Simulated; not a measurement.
# SiNi3, PBE0: a self-consistent calculation at fixed positions

Program: an electronic-structure code (development build), plane waves with its own PAW datasets. The cell is a known structure type with other elements put in, then strained and with its atoms displaced. It was generated, and needn't be a real material.

## Input

Lengths are in Å, energies in eV and positions fractional. Keys for the starting density, mixing and convergence are left out.

```yaml
crystal:
  lattice:
    - [3.666364, -0.006772, 0.018997]
    - [-0.006772, 3.65822, -0.050193]
    - [0.018997, -0.050193, 3.617454]
  atoms:
    - { symbol: Si, position: [0.032413, 0.039759, 0.993816] }
    - { symbol: Ni, position: [0.027307, 0.49144, 0.516388] }
    - { symbol: Ni, position: [0.528063, 0.997849, 0.496107] }
    - { symbol: Ni, position: [0.510391, 0.480034, 0.047898] }
kpoints:
  mp_grid: { grid: [3, 3, 3], shift: [0, 0, 0] }
magnetization:
  spin_polarized: false
scf:
  occupations: { method: fermi_dirac }
hamiltonian:
  pseudopotentials: { kind: paw }
  xc: pbe0
basis:
  ecutwfc: 420
```

## Result

The hybrid ran on the mesh above. Its free energy and density were then corrected to a 5×5×5 mesh, by adding the change that a PBE run showed between the two meshes.

- Free energy: -18150.5879 eV per cell, -4537.6470 eV per atom (its zero depends on the PAW datasets)
- Valence electrons: 58
- k-points at the start of the run: 14
- Spin: not polarised

Electrons near each atom are the smooth valence density's integral over a sphere (radii in Å: Si 1.40, Ni 1.38). The spheres may overlap, only waves up to 11 Å⁻¹ are summed, and the values aren't ionic charges.

| Atom | Electrons |
|---|---|
| Si 1 | 3.39 |
| Ni 2 | 17.88 |
| Ni 3 | 17.84 |
| Ni 4 | 17.87 |

Long-wave Fourier components of the smooth valence density, as its integral over the cell times exp(-iG·r), in electrons:

| h k l | d, Å | Re | Im |
|---|---|---|---|
| 1 0 0 | 3.666 | -13.3 | 0.70 |
| 0 1 0 | 3.657 | -13.2 | -2.91 |
| 0 0 1 | 3.616 | -13.8 | -3.15 |
| 0 1 -1 | 2.608 | -11.1 | -3.30 |
| 1 -1 0 | 2.594 | -11.7 | 2.86 |
| 1 0 1 | 2.588 | -10.9 | 5.93 |
| 1 1 0 | 2.585 | -11.9 | 4.04 |
| 1 0 -1 | 2.561 | -11.9 | -4.72 |
| 0 1 1 | 2.537 | -11.8 | 0.95 |
| 1 -1 1 | 2.135 | 31.2 | -10.6 |
| 1 1 -1 | 2.115 | 32.1 | 1.64 |
| 1 1 1 | 2.091 | 32.0 | -6.49 |
| 1 -1 -1 | 2.081 | 32.2 | -2.44 |
| 2 0 0 | 1.833 | 27.8 | -7.85 |

This state isn't known to be the ground state.
